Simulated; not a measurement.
# O3Tb2, r2SCAN +U: a self-consistent calculation at fixed positions

Program: an electronic-structure code (development build), plane waves with its own PAW datasets. The cell is a slab in vacuum. It was generated, and needn't be a real material.

## Input

Lengths are in Å, energies in eV and positions fractional. Keys for the starting density, mixing and convergence are left out.

```yaml
crystal:
  lattice:
    - [3.929367, 0.0, 0.0]
    - [1.968237, 3.396481, 0.0]
    - [0.0, 0.0, 21.73847325]
  atoms:
    - { symbol: O, position: [0.036659, 0.957328, 0.60898818] }
    - { symbol: O, position: [0.305404, 0.329079, 0.51364975] }
    - { symbol: O, position: [0.718357, 0.684691, 0.42648284] }
    - { symbol: Tb, position: [0.3041, 0.308822, 0.39101182], spin: 6.0 }
    - { symbol: Tb, position: [0.688555, 0.642435, 0.54158658], spin: 6.0 }
kpoints:
  mp_grid: { grid: [5, 5, 1], shift: [0.0, 0.0, 0.0] }
magnetization:
  spin_polarized: true
scf:
  occupations: { method: gaussian, width: 0.248 }
hamiltonian:
  pseudopotentials: { kind: paw }
  xc: r2scan
  hubbard:
    projectors: all-electron-ortho-atomic
    sites: [{ species: Tb, l: f, u_eff: 6.16 }]
efield:
  axis: 3
  dipole_correction: true
basis:
  ecutwfc: 500
```

## Result

- Free energy: -21623.4932 eV per cell, -4324.6986 eV per atom (its zero depends on the PAW datasets)
- Energy extrapolated to zero smearing: -21623.4811 eV per cell
- Valence electrons: 56
- k-points at the start of the run: 13
- Spin: collinear
- Total spin moment of the cell: about 12.0 μB

Electrons near each atom are the smooth valence density's integral over a sphere (radii in Å: O 0.95, Tb 1.40). The spheres may overlap, only waves up to 11 Å⁻¹ are summed, and the values aren't ionic charges. The spin moments are the program's own, from other spheres that don't overlap.

| Atom | Electrons | Spin moment, μB |
|---|---|---|
| O 1 | 5.36 | -0.89 |
| O 2 | 5.68 | -0.09 |
| O 3 | 5.68 | -0.01 |
| Tb 4 | 16.63 | 5.98 |
| Tb 5 | 16.55 | 5.91 |

Long-wave Fourier components of the smooth valence density, as its integral over the cell times exp(-iG·r), in electrons:

| h k l | d, Å | Re | Im |
|---|---|---|---|
| 0 0 1 | 21.738 | -48.5 | -5.33 |
| 0 0 2 | 10.869 | 29.7 | 6.54 |
| 0 0 3 | 7.246 | -8.10 | -2.19 |
| 0 0 4 | 5.435 | -7.90 | -5.98 |
| 0 0 5 | 4.348 | 13.8 | 14.6 |
| 0 0 6 | 3.623 | -10.5 | -20.4 |
| 1 1 0 | 3.403 | -18.1 | -1.71 |
| 1 0 0 | 3.400 | -6.88 | -1.14 |
| 0 1 0 | 3.397 | -12.0 | -0.45 |
| 1 1 1 | 3.362 | 22.5 | 11.7 |
| 1 1 -1 | 3.362 | 10.2 | -5.91 |
| 1 0 1 | 3.359 | -0.38 | 3.66 |
| 1 0 -1 | 3.359 | 13.7 | -5.40 |
| 0 1 1 | 3.356 | 3.35 | 3.24 |

This state isn't known to be the ground state. An open f shell has many self-consistent states, and a run often ends in a higher one.
